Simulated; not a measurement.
# NaO2Rh, a composed functional: a self-consistent calculation at fixed positions

Program: an electronic-structure code (development build), plane waves with its own PAW datasets. The cell matches entry 1540092 of the Crystallography Open Database, at 0.979 times its volume per atom.

## Input

Lengths are in Å, energies in eV and positions fractional. Keys for the starting density, mixing and convergence are left out.

```yaml
crystal:
  lattice:
    - [3.075316, 0.0, 0.0]
    - [-1.537658, 2.663304, 0.0]
    - [0.0, -1.775533, 5.139424]
  atoms:
    - { symbol: Na, position: [0.0, 0.0, 0.0] }
    - { symbol: O, position: [0.234, 0.468, 0.702] }
    - { symbol: O, position: [0.766, 0.532, 0.298] }
    - { symbol: Rh, position: [0.5, 0.0, 0.5], spin: 1.0 }
kpoints:
  mp_grid: { grid: [4, 4, 2], shift: [0, 0, 0] }
magnetization:
  spin_polarized: true
scf:
  occupations: { method: gaussian, width: 0.0358 }
hamiltonian:
  pseudopotentials: { kind: paw }
  xc:
    exchange: pbe
    correlation: pbe
    exx: { coeff: 0.406, omega: 0.332 }
basis:
  ecutwfc: 420
```

## Result

The hybrid ran on the mesh above. Its free energy and density were then corrected to a 7×7×4 mesh, by adding the change that a PBE run showed between the two meshes.

- Free energy: -9027.1645 eV per cell, -2256.7911 eV per atom (its zero depends on the PAW datasets)
- Valence electrons: 38
- k-points at the start of the run: 14
- Spin: collinear, with every site's spin moment under 0.01 μB

Electrons near each atom are the smooth valence density's integral over a sphere (radii in Å: Na 1.40, O 0.95, Rh 1.40). The spheres may overlap, only waves up to 11 Å⁻¹ are summed, and the values aren't ionic charges.

| Atom | Electrons |
|---|---|
| Na 1 | 8.53 |
| O 2 | 5.76 |
| O 3 | 5.76 |
| Rh 4 | 16.62 |

Long-wave Fourier components of the smooth valence density, as its integral over the cell times exp(-iG·r), in electrons:

| h k l | d, Å | Re | Im |
|---|---|---|---|
| 0 0 1 | 5.139 | -9.54 | 0.00 |
| 1 0 0 | 2.624 | -2.30 | 0.00 |
| 1 -1 0 | 2.624 | -2.30 | 0.00 |
| 0 1 -1 | 2.624 | -2.30 | 0.00 |
| 0 0 2 | 2.570 | 8.71 | 0.00 |
| 0 1 0 | 2.517 | 7.44 | 0.00 |
| 1 0 -1 | 2.517 | 7.44 | 0.00 |
| 1 -1 1 | 2.517 | 7.44 | 0.00 |
| 0 1 -2 | 2.191 | 19.6 | 0.00 |
| 1 0 1 | 2.191 | 19.6 | 0.00 |
| 1 -1 -1 | 2.191 | 19.6 | 0.00 |
| 0 1 1 | 2.016 | 1.46 | 0.00 |
| 1 -1 2 | 2.016 | 1.46 | 0.00 |
| 1 0 -2 | 2.016 | 1.46 | 0.00 |

This state isn't known to be the ground state.
